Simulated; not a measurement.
# Ir5Sr2B4, PBE: a self-consistent calculation at fixed positions

Program: an electronic-structure code (development build), plane waves with its own PAW datasets. The cell is a known structure type with other elements put in, then strained and with its atoms displaced. It was generated, and needn't be a real material.

## Input

Lengths are in Å, energies in eV and positions fractional. Keys for the starting density, mixing and convergence are left out.

```yaml
crystal:
  lattice:
    - [-5.716796, -0.022408, 0.002865]
    - [2.855391, 0.002838, 5.985749]
    - [2.878645, 5.184367, -0.008634]
  atoms:
    - { symbol: Ir, position: [0.252992, 0.478675, 0.525002] }
    - { symbol: Ir, position: [0.762148, 0.562722, 0.515115] }
    - { symbol: Ir, position: [0.039067, 0.995793, 0.511427] }
    - { symbol: Ir, position: [0.459483, 0.999271, 0.491279] }
    - { symbol: Ir, position: [0.526622, 0.030336, 0.003823] }
    - { symbol: Sr, position: [0.157284, 0.329512, 0.988759] }
    - { symbol: Sr, position: [0.802374, 0.714943, 0.968683] }
    - { symbol: B, position: [0.493965, 0.206856, 0.70291] }
    - { symbol: B, position: [0.804635, 0.249604, 0.339535] }
    - { symbol: B, position: [0.594246, 0.754861, 0.320796] }
    - { symbol: B, position: [0.199803, 0.733418, 0.676987] }
kpoints:
  mp_grid: { grid: [4, 3, 4], shift: [0.0, 0.0, 0.5] }
magnetization:
  spin_polarized: false
scf:
  occupations: { method: fermi_dirac }
  lower_state_search: "off"
hamiltonian:
  pseudopotentials: { kind: paw }
  xc: pbe
basis:
  ecutwfc: 420
```

## Result

- Free energy: -67389.7341 eV per cell, -6126.3395 eV per atom (its zero depends on the PAW datasets)
- Energy extrapolated to zero smearing: -67389.6694 eV per cell
- Valence electrons: 117
- k-points at the start of the run: 24
- Spin: not polarised

Electrons near each atom are the smooth valence density's integral over a sphere (radii in Å: Ir 1.40, Sr 1.40, B 1.15). The spheres may overlap, only waves up to 11 Å⁻¹ are summed, and the values aren't ionic charges.

| Atom | Electrons |
|---|---|
| Ir 1 | 16.03 |
| Ir 2 | 16.48 |
| Ir 3 | 16.33 |
| Ir 4 | 16.21 |
| Ir 5 | 16.21 |
| Sr 6 | 8.11 |
| Sr 7 | 8.14 |
| B 8 | 3.50 |
| B 9 | 2.74 |
| B 10 | 3.34 |
| B 11 | 3.09 |

Long-wave Fourier components of the smooth valence density, as its integral over the cell times exp(-iG·r), in electrons:

| h k l | d, Å | Re | Im |
|---|---|---|---|
| 0 1 0 | 5.987 | 10.7 | 2.19 |
| 0 0 1 | 5.173 | -31.2 | 5.68 |
| 1 0 -1 | 4.633 | -12.2 | 6.60 |
| 1 -1 -1 | 4.626 | -13.0 | 5.98 |
| 1 -1 0 | 4.605 | -1.61 | -4.23 |
| 1 0 0 | 4.603 | -8.97 | -2.57 |
| 0 1 -1 | 3.920 | 7.51 | -2.20 |
| 0 1 1 | 3.909 | 5.79 | -8.70 |
| 1 1 -1 | 3.128 | -10.0 | 7.87 |
| 1 -2 -1 | 3.121 | -8.04 | 2.83 |
| 1 -2 0 | 3.117 | -26.3 | -14.9 |
| 1 1 0 | 3.115 | -23.7 | 0.33 |
| 0 2 0 | 2.994 | 33.5 | -6.67 |
| 1 0 -2 | 2.878 | 0.77 | -1.64 |

This state isn't known to be the ground state.
